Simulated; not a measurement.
# Na8O8C8N8, r2SCAN: a self-consistent calculation at fixed positions

Program: an electronic-structure code (development build), plane waves with its own PAW datasets. The cell is disordered. It was generated, and needn't be a real material.

## Input

Lengths are in Å, energies in eV and positions fractional. Keys for the starting density, mixing and convergence are left out.

```yaml
crystal:
  lattice:
    - [7.288437, 0.862602, 0.47487]
    - [0.956405, 8.001277, -0.216266]
    - [0.026663, -0.236691, 8.33465]
  atoms:
    - { symbol: Na, position: [0.734558, 0.740557, 0.436775] }
    - { symbol: Na, position: [0.273088, 0.8453, 0.425786] }
    - { symbol: Na, position: [0.876591, 0.034196, 0.663107] }
    - { symbol: Na, position: [0.091824, 0.886837, 0.008915] }
    - { symbol: Na, position: [0.292627, 0.481917, 0.916122] }
    - { symbol: Na, position: [0.139318, 0.508289, 0.552151] }
    - { symbol: Na, position: [0.288278, 0.102242, 0.746758] }
    - { symbol: Na, position: [0.663112, 0.59463, 0.046672] }
    - { symbol: O, position: [0.568828, 0.208896, 0.858758] }
    - { symbol: O, position: [0.093482, 0.195347, 0.496058] }
    - { symbol: O, position: [0.372862, 0.524692, 0.293551] }
    - { symbol: O, position: [0.004892, 0.451454, 0.100203] }
    - { symbol: O, position: [0.94435, 0.923821, 0.306482] }
    - { symbol: O, position: [0.994578, 0.223593, 0.022227] }
    - { symbol: O, position: [0.690794, 0.680146, 0.743027] }
    - { symbol: O, position: [0.55701, 0.134979, 0.536144] }
    - { symbol: C, position: [0.126899, 0.329557, 0.275123] }
    - { symbol: C, position: [0.797862, 0.449408, 0.624398] }
    - { symbol: C, position: [0.942987, 0.639949, 0.836014] }
    - { symbol: C, position: [0.363865, 0.225078, 0.387266] }
    - { symbol: C, position: [0.936487, 0.3249, 0.810458] }
    - { symbol: C, position: [0.409529, 0.237679, 0.122193] }
    - { symbol: C, position: [0.737194, 0.865355, 0.896526] }
    - { symbol: C, position: [0.947144, 0.167925, 0.30416] }
    - { symbol: "N", position: [0.253756, 0.081679, 0.216201] }
    - { symbol: "N", position: [0.697733, 0.300975, 0.460415] }
    - { symbol: "N", position: [0.840852, 0.422501, 0.30731] }
    - { symbol: "N", position: [0.52538, 0.432321, 0.648061] }
    - { symbol: "N", position: [0.06944, 0.66661, 0.263251] }
    - { symbol: "N", position: [0.418647, 0.714289, 0.716546] }
    - { symbol: "N", position: [0.421402, 0.98037, 0.019513] }
    - { symbol: "N", position: [0.778922, 0.122939, 0.984367] }
kpoints:
  mp_grid: { grid: [3, 3, 2], shift: [0.0, 0.5, 0.0] }
magnetization:
  spin_polarized: false
scf:
  occupations: { method: gaussian, width: 0.1059 }
  lower_state_search: "off"
hamiltonian:
  pseudopotentials: { kind: paw }
  xc: r2scan
basis:
  ecutwfc: 500
```

## Result

- Free energy: -21461.6129 eV per cell, -670.6754 eV per atom (its zero depends on the PAW datasets)
- Energy extrapolated to zero smearing: -21461.5601 eV per cell
- Valence electrons: 192
- k-points at the start of the run: 10
- Spin: not polarised

Electrons near each atom are the smooth valence density's integral over a sphere (radii in Å: Na 1.40, O 0.95, C 1.06, N 1.02). The spheres may overlap, only waves up to 11 Å⁻¹ are summed, and the values aren't ionic charges.

| Atom | Electrons |
|---|---|
| Na 1 | 8.16 |
| Na 2 | 8.18 |
| Na 3 | 8.20 |
| Na 4 | 8.20 |
| Na 5 | 8.20 |
| Na 6 | 8.23 |
| Na 7 | 8.19 |
| Na 8 | 8.15 |
| O 9 | 5.29 |
| O 10 | 5.39 |
| O 11 | 5.28 |
| O 12 | 5.31 |
| O 13 | 5.36 |
| O 14 | 5.30 |
| O 15 | 5.37 |
| O 16 | 5.33 |
| C 17 | 3.11 |
| C 18 | 3.07 |
| C 19 | 3.09 |
| C 20 | 2.99 |
| C 21 | 3.00 |
| C 22 | 2.94 |
| C 23 | 3.02 |
| C 24 | 3.01 |
| N 25 | 4.36 |
| N 26 | 4.23 |
| N 27 | 4.28 |
| N 28 | 4.20 |
| N 29 | 4.17 |
| N 30 | 4.23 |
| N 31 | 4.24 |
| N 32 | 4.17 |

Long-wave Fourier components of the smooth valence density, as its integral over the cell times exp(-iG·r), in electrons:

| h k l | d, Å | Re | Im |
|---|---|---|---|
| 0 0 1 | 8.299 | -3.69 | 1.52 |
| 0 1 0 | 7.821 | -3.84 | -13.2 |
| 1 0 0 | 7.131 | 13.6 | -3.42 |
| 1 1 0 | 6.027 | -2.33 | -5.73 |
| 0 1 -1 | 5.907 | -1.17 | -2.57 |
| 1 0 1 | 5.634 | -9.07 | -16.2 |
| 0 1 1 | 5.498 | 2.37 | 2.92 |
| 1 0 -1 | 5.208 | 12.6 | 14.9 |
| 1 1 1 | 4.904 | -5.32 | -2.68 |
| 1 1 -1 | 4.849 | 3.34 | -0.41 |
| 1 -1 0 | 4.740 | 9.48 | -1.93 |
| 1 -1 1 | 4.298 | -2.19 | -0.26 |
| 0 0 2 | 4.150 | 12.5 | 8.74 |
| 1 -1 -1 | 3.956 | 7.56 | -3.53 |

This state isn't known to be the ground state.
